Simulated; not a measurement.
# Ga4H4Sr2, LDA: a self-consistent calculation at fixed positions

Program: an electronic-structure code (development build), plane waves with its own PAW datasets. The cell is a known structure type with other elements put in, at an estimated volume, with no exact symmetry. It was generated, and needn't be a real material.

## Input

Lengths are in Å, energies in eV and positions fractional. Keys for the starting density, mixing and convergence are left out.

```yaml
crystal:
  lattice:
    - [6.50052717, 3.89938463, -0.0017796]
    - [-2.04018804, 3.68001409, -0.01770035]
    - [0.00851449, -0.01694543, 4.55880278]
  atoms:
    - { symbol: Ga, position: [0.171628, 0.52445, 0.454614] }
    - { symbol: Ga, position: [0.662044, 0.98196, 0.424114] }
    - { symbol: Ga, position: [0.337202, 0.968126, 0.519426] }
    - { symbol: Ga, position: [0.790819, 0.500424, 0.519019] }
    - { symbol: H, position: [0.175358, 0.513505, 0.085429] }
    - { symbol: H, position: [0.654899, 0.007831, 0.057724] }
    - { symbol: H, position: [0.33623, 0.002304, 0.896245] }
    - { symbol: H, position: [0.801883, 0.534673, 0.89393] }
    - { symbol: Sr, position: [0.991524, 0.012398, 0.025777] }
    - { symbol: Sr, position: [0.512153, 0.507477, 0.997956] }
kpoints:
  mp_grid: { grid: [3, 4, 4], shift: [0.5, 0.5, 0.0] }
magnetization:
  spin_polarized: false
scf:
  occupations: { method: fermi_dirac }
  lower_state_search: "off"
hamiltonian:
  pseudopotentials: { kind: paw }
  xc: lda
total_charge: -2
basis:
  ecutwfc: 420
```

## Result

- Free energy: -21763.3002 eV per cell, -2176.3300 eV per atom (its zero depends on the PAW datasets)
- Energy extrapolated to zero smearing: -21763.2552 eV per cell
- Valence electrons: 78
- k-points at the start of the run: 24
- Spin: not polarised

Electrons near each atom are the smooth valence density's integral over a sphere (radii in Å: Ga 1.40, H 0.66, Sr 1.40). The spheres may overlap, only waves up to 11 Å⁻¹ are summed, and the values aren't ionic charges.

| Atom | Electrons |
|---|---|
| Ga 1 | 12.45 |
| Ga 2 | 12.66 |
| Ga 3 | 12.51 |
| Ga 4 | 12.52 |
| H 5 | 0.67 |
| H 6 | 0.69 |
| H 7 | 0.66 |
| H 8 | 0.68 |
| Sr 9 | 8.21 |
| Sr 10 | 8.33 |

Long-wave Fourier components of the smooth valence density, as its integral over the cell times exp(-iG·r), in electrons:

| h k l | d, Å | Re | Im |
|---|---|---|---|
| 1 0 0 | 7.576 | -4.18 | 2.15 |
| 0 0 1 | 4.559 | -25.6 | -6.20 |
| 0 1 0 | 4.205 | -0.21 | 4.98 |
| 1 0 -1 | 3.906 | 1.28 | 1.03 |
| 1 0 1 | 3.906 | 3.76 | 0.20 |
| 2 0 0 | 3.788 | -13.9 | -4.04 |
| 1 1 0 | 3.731 | -5.68 | -2.62 |
| 1 -1 0 | 3.625 | -9.78 | 0.42 |
| 0 1 -1 | 3.104 | 0.25 | -1.79 |
| 0 1 1 | 3.078 | 1.29 | -6.51 |
| 2 0 -1 | 2.914 | 35.8 | 0.62 |
| 2 0 1 | 2.913 | 19.5 | 2.47 |
| 1 1 -1 | 2.898 | 11.9 | 0.18 |
| 1 1 1 | 2.877 | 29.3 | 3.97 |

This state isn't known to be the ground state.
